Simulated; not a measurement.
# F3RbCaNdRh2Ge2, PBE: a self-consistent calculation at fixed positions

Program: an electronic-structure code (development build), plane waves with its own PAW datasets. The cell is a stack of two films. It was generated, and needn't be a real material.

## Input

Lengths are in Å, energies in eV and positions fractional. Keys for the starting density, mixing and convergence are left out.

```yaml
crystal:
  lattice:
    - [4.266953, -0.024262, 0.004786]
    - [0.024262, -4.420279, -0.041415]
    - [0.010984, 0.095042, 9.797126]
  atoms:
    - { symbol: F, position: [0.109514, 0.557772, 0.129298] }
    - { symbol: F, position: [0.648313, 0.047553, 0.125865] }
    - { symbol: F, position: [0.138973, 0.021379, 0.35173] }
    - { symbol: Rb, position: [0.631649, 0.54488, 0.360021] }
    - { symbol: Ca, position: [0.13895, 0.031145, 0.114576] }
    - { symbol: Nd, position: [0.99047, 0.512574, 0.929142] }
    - { symbol: Rh, position: [0.980658, 0.002138, 0.68301] }
    - { symbol: Rh, position: [0.490289, 0.498261, 0.684281] }
    - { symbol: Ge, position: [0.01708, 0.501252, 0.564896] }
    - { symbol: Ge, position: [0.513353, 0.01909, 0.816716] }
kpoints:
  mp_grid: { grid: [4, 4, 2], shift: [0.0, 0.5, 0.0] }
magnetization:
  spin_polarized: false
scf:
  occupations: { method: fermi_dirac }
  lower_state_search: "off"
hamiltonian:
  pseudopotentials: { kind: paw }
  xc: pbe
basis:
  ecutwfc: 420
```

## Result

- Free energy: -36241.2621 eV per cell, -3624.1262 eV per atom (its zero depends on the PAW datasets)
- Energy extrapolated to zero smearing: -36240.8789 eV per cell
- Valence electrons: 116
- k-points at the start of the run: 16
- Spin: not polarised

Electrons near each atom are the smooth valence density's integral over a sphere (radii in Å: F 0.96, Rb 1.40, Ca 1.40, Nd 1.40, Rh 1.40, Ge 1.40). The spheres may overlap, only waves up to 11 Å⁻¹ are summed, and the values aren't ionic charges.

| Atom | Electrons |
|---|---|
| F 1 | 6.82 |
| F 2 | 6.73 |
| F 3 | 6.66 |
| Rb 4 | 7.54 |
| Ca 5 | 8.86 |
| Nd 6 | 11.78 |
| Rh 7 | 16.30 |
| Rh 8 | 16.36 |
| Ge 9 | 13.23 |
| Ge 10 | 13.17 |

Long-wave Fourier components of the smooth valence density, as its integral over the cell times exp(-iG·r), in electrons:

| h k l | d, Å | Re | Im |
|---|---|---|---|
| 0 0 1 | 9.796 | -1.32 | 25.0 |
| 0 0 2 | 4.898 | -15.0 | -20.6 |
| 0 1 0 | 4.420 | -1.46 | -1.13 |
| 1 0 0 | 4.267 | 14.8 | -3.87 |
| 0 1 -1 | 4.058 | 10.7 | 2.36 |
| 0 1 1 | 4.000 | 12.9 | -4.70 |
| 1 0 1 | 3.915 | -7.56 | -7.39 |
| 1 0 -1 | 3.908 | 1.88 | 4.83 |
| 0 1 -2 | 3.313 | -16.9 | -2.99 |
| 0 0 3 | 3.265 | 7.88 | -10.5 |
| 0 1 2 | 3.251 | -18.8 | 5.36 |
| 1 0 2 | 3.221 | 14.2 | -14.8 |
| 1 0 -2 | 3.213 | 21.7 | 12.1 |
| 1 1 0 | 3.087 | -1.26 | 1.67 |

This state isn't known to be the ground state.
